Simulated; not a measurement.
# Si2Pt2La, a composed functional: a self-consistent calculation at fixed positions

Program: an electronic-structure code (development build), plane waves with its own PAW datasets. The cell matches entry 1538217 of the Crystallography Open Database, at 0.989 times its volume per atom.

## Input

Lengths are in Å, energies in eV and positions fractional. Keys for the starting density, mixing and convergence are left out.

```yaml
crystal:
  lattice:
    - [0.0, 4.27169, 0.0]
    - [4.27169, 0.0, 0.0]
    - [2.135845, 2.135845, -4.896436]
  atoms:
    - { symbol: Si, position: [0.375, 0.375, 0.25] }
    - { symbol: Si, position: [0.625, 0.625, 0.75] }
    - { symbol: Pt, position: [0.75, 0.25, 0.5] }
    - { symbol: Pt, position: [0.25, 0.75, 0.5] }
    - { symbol: La, position: [0.0, 0.0, 0.0] }
kpoints:
  mp_grid: { grid: [5, 5, 4], shift: [0.0, 0.0, 0.0] }
magnetization:
  spin_polarized: false
scf:
  occupations: { method: fermi_dirac }
  lower_state_search: "off"
hamiltonian:
  pseudopotentials: { kind: paw }
  xc: { exchange: r2scan, correlation: pbesol }
basis:
  ecutwfc: 500
```

## Result

- Free energy: -32663.2882 eV per cell, -6532.6576 eV per atom (its zero depends on the PAW datasets)
- Energy extrapolated to zero smearing: -32663.2475 eV per cell
- Valence electrons: 55
- k-points at the start of the run: 33
- Spin: not polarised

Electrons near each atom are the smooth valence density's integral over a sphere (radii in Å: Si 1.40, Pt 1.40, La 1.40). The spheres may overlap, only waves up to 11 Å⁻¹ are summed, and the values aren't ionic charges.

| Atom | Electrons |
|---|---|
| Si 1 | 3.80 |
| Si 2 | 3.80 |
| Pt 3 | 17.28 |
| Pt 4 | 17.28 |
| La 5 | 8.24 |

Long-wave Fourier components of the smooth valence density, as its integral over the cell times exp(-iG·r), in electrons:

| h k l | d, Å | Re | Im |
|---|---|---|---|
| 0 0 1 | 4.896 | -22.3 | 0.00 |
| 0 1 0 | 3.915 | 3.09 | 0.00 |
| 0 1 1 | 3.915 | 3.09 | 0.00 |
| 1 0 0 | 3.915 | 3.09 | 0.00 |
| 1 0 1 | 3.915 | 3.09 | 0.00 |
| 1 1 1 | 3.021 | -15.8 | 0.00 |
| 1 -1 0 | 3.021 | -15.8 | 0.00 |
| 0 1 2 | 2.594 | 3.84 | 0.00 |
| 0 1 -1 | 2.594 | 3.85 | 0.00 |
| 1 0 2 | 2.594 | 3.84 | 0.00 |
| 1 0 -1 | 2.594 | 3.85 | 0.00 |
| 1 1 0 | 2.571 | 21.4 | 0.00 |
| 1 1 2 | 2.571 | 21.4 | 0.00 |
| 1 -1 1 | 2.571 | 21.4 | 0.00 |

This state isn't known to be the ground state.
